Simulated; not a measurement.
# Sn4P4Li3Sb3, a composed functional: a self-consistent calculation at fixed positions

Program: an electronic-structure code (development build), plane waves with its own PAW datasets. The cell is a stack of two films. It was generated, and needn't be a real material.

## Input

Lengths are in Å, energies in eV and positions fractional. Keys for the starting density, mixing and convergence are left out.

```yaml
crystal:
  lattice:
    - [3.965706, 0.071283, -0.206535]
    - [-1.921908, -3.621949, 0.134344]
    - [-1.215114, -0.252033, 21.85315]
  atoms:
    - { symbol: Sn, position: [0.009294, 0.880641, 0.044558] }
    - { symbol: Sn, position: [0.305663, 0.441516, 0.179567] }
    - { symbol: Sn, position: [0.621989, 0.056587, 0.326824] }
    - { symbol: Sn, position: [0.92292, 0.647525, 0.468525] }
    - { symbol: P, position: [0.727262, 0.257286, 0.094958] }
    - { symbol: P, position: [0.023578, 0.848698, 0.241813] }
    - { symbol: P, position: [0.286629, 0.453004, 0.386029] }
    - { symbol: P, position: [0.620788, 0.031398, 0.524724] }
    - { symbol: Li, position: [0.557969, 0.519022, 0.680081] }
    - { symbol: Li, position: [0.256331, 0.858871, 0.817756] }
    - { symbol: Li, position: [0.030057, 0.251461, 0.961926] }
    - { symbol: Sb, position: [0.173127, 0.873752, 0.619529] }
    - { symbol: Sb, position: [0.897531, 0.228017, 0.746243] }
    - { symbol: Sb, position: [0.603904, 0.561944, 0.886597] }
kpoints:
  mp_grid: { grid: [5, 5, 1], shift: [0.5, 0.0, 0.5] }
magnetization:
  spin_polarized: false
scf:
  occupations: { method: fermi_dirac }
  lower_state_search: "off"
hamiltonian:
  pseudopotentials: { kind: paw }
  xc: { exchange: { rpbe: 0.81, pbe: 0.19 }, correlation: pbe }
basis:
  ecutwfc: 420
```

## Result

- Free energy: -47246.8389 eV per cell, -3374.7742 eV per atom (its zero depends on the PAW datasets)
- Energy extrapolated to zero smearing: -47246.7412 eV per cell
- Valence electrons: 130
- k-points at the start of the run: 13
- Spin: not polarised

Electrons near each atom are the smooth valence density's integral over a sphere (radii in Å: Sn 1.40, P 1.39, Li 1.40, Sb 1.40). The spheres may overlap, only waves up to 11 Å⁻¹ are summed, and the values aren't ionic charges.

| Atom | Electrons |
|---|---|
| Sn 1 | 12.37 |
| Sn 2 | 12.24 |
| Sn 3 | 12.23 |
| Sn 4 | 12.25 |
| P 5 | 4.59 |
| P 6 | 4.47 |
| P 7 | 4.52 |
| P 8 | 4.45 |
| Li 9 | 3.05 |
| Li 10 | 2.86 |
| Li 11 | 2.93 |
| Sb 12 | 12.98 |
| Sb 13 | 13.02 |
| Sb 14 | 13.02 |

Long-wave Fourier components of the smooth valence density, as its integral over the cell times exp(-iG·r), in electrons:

| h k l | d, Å | Re | Im |
|---|---|---|---|
| 0 0 1 | 21.757 | -2.13 | -0.68 |
| 0 0 2 | 10.879 | -2.72 | -2.40 |
| 0 0 3 | 7.253 | -0.52 | -4.59 |
| 0 0 4 | 5.439 | -4.08 | 0.57 |
| 0 0 5 | 4.351 | -5.74 | -5.30 |
| 0 0 6 | 3.626 | 3.06 | -5.21 |
| 0 1 0 | 3.586 | 0.99 | 6.31 |
| 0 1 1 | 3.550 | -8.09 | -6.21 |
| 0 1 -1 | 3.528 | -6.06 | -4.79 |
| 1 -1 -1 | 3.471 | 16.4 | 7.32 |
| 1 0 -1 | 3.463 | 2.64 | -6.93 |
| 1 0 0 | 3.460 | 11.8 | 4.30 |
| 1 -1 0 | 3.458 | 2.99 | -7.43 |
| 0 1 2 | 3.426 | 1.68 | 11.8 |

This state isn't known to be the ground state.
